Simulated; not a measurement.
# Au2Na2As2CeBa2, a composed functional: a self-consistent calculation at fixed positions

Program: an electronic-structure code (development build), plane waves with its own PAW datasets. The cell is a stack of two films. It was generated, and needn't be a real material.

## Input

Lengths are in Å, energies in eV and positions fractional. Keys for the starting density, mixing and convergence are left out.

```yaml
crystal:
  lattice:
    - [4.308931, 0.009698, 0.010437]
    - [0.009698, 4.311815, -0.008648]
    - [0.036572, -0.030302, 15.094473]
  atoms:
    - { symbol: Au, position: [0.259687, 0.738487, 0.046983] }
    - { symbol: Au, position: [0.804411, 0.220286, 0.0488] }
    - { symbol: Na, position: [0.861772, 0.777548, 0.377508] }
    - { symbol: Na, position: [0.315387, 0.196544, 0.216384] }
    - { symbol: As, position: [0.852175, 0.747895, 0.148556] }
    - { symbol: As, position: [0.30547, 0.221898, 0.420793] }
    - { symbol: Ce, position: [0.439481, 0.804735, 0.73923] }
    - { symbol: Ba, position: [0.99365, 0.277355, 0.875635] }
    - { symbol: Ba, position: [0.965998, 0.308187, 0.625585] }
kpoints:
  mp_grid: { grid: [4, 4, 2], shift: [0.0, 0.5, 0.5] }
magnetization:
  spin_polarized: false
scf:
  occupations: { method: fermi_dirac, width: 0.0441 }
  lower_state_search: "off"
hamiltonian:
  pseudopotentials: { kind: paw }
  xc:
    exchange: { pbe: { weight: 1.0, kappa: 1.206, mu: 0.2556 } }
    correlation: pbe
basis:
  ecutwfc: 420
```

## Result

- Free energy: -57786.1253 eV per cell, -6420.6806 eV per atom (its zero depends on the PAW datasets)
- Energy extrapolated to zero smearing: -57786.0697 eV per cell
- Valence electrons: 118
- k-points at the start of the run: 16
- Spin: not polarised

Electrons near each atom are the smooth valence density's integral over a sphere (radii in Å: Au 1.40, Na 1.40, As 1.40, Ce 1.40, Ba 1.40). The spheres may overlap, only waves up to 11 Å⁻¹ are summed, and the values aren't ionic charges.

| Atom | Electrons |
|---|---|
| Au 1 | 17.87 |
| Au 2 | 17.90 |
| Na 3 | 8.25 |
| Na 4 | 8.23 |
| As 5 | 14.18 |
| As 6 | 13.77 |
| Ce 7 | 9.42 |
| Ba 8 | 7.49 |
| Ba 9 | 7.45 |

Long-wave Fourier components of the smooth valence density, as its integral over the cell times exp(-iG·r), in electrons:

| h k l | d, Å | Re | Im |
|---|---|---|---|
| 0 0 1 | 15.094 | 26.1 | -19.8 |
| 0 0 2 | 7.547 | 15.1 | -17.7 |
| 0 0 3 | 5.031 | 9.01 | -40.6 |
| 0 1 0 | 4.312 | 6.93 | -3.47 |
| 1 0 0 | 4.309 | 13.5 | -5.13 |
| 0 1 -1 | 4.150 | -3.13 | 14.7 |
| 1 0 1 | 4.149 | 9.31 | 4.56 |
| 0 1 1 | 4.141 | 2.62 | 6.00 |
| 1 0 -1 | 4.138 | 7.06 | 13.1 |
| 0 0 4 | 3.774 | -9.99 | -1.11 |
| 0 1 -2 | 3.750 | -13.2 | -10.4 |
| 1 0 2 | 3.750 | 17.3 | -6.20 |
| 0 1 2 | 3.737 | 9.59 | -6.75 |
| 1 0 -2 | 3.734 | -2.49 | 4.38 |

This state isn't known to be the ground state.
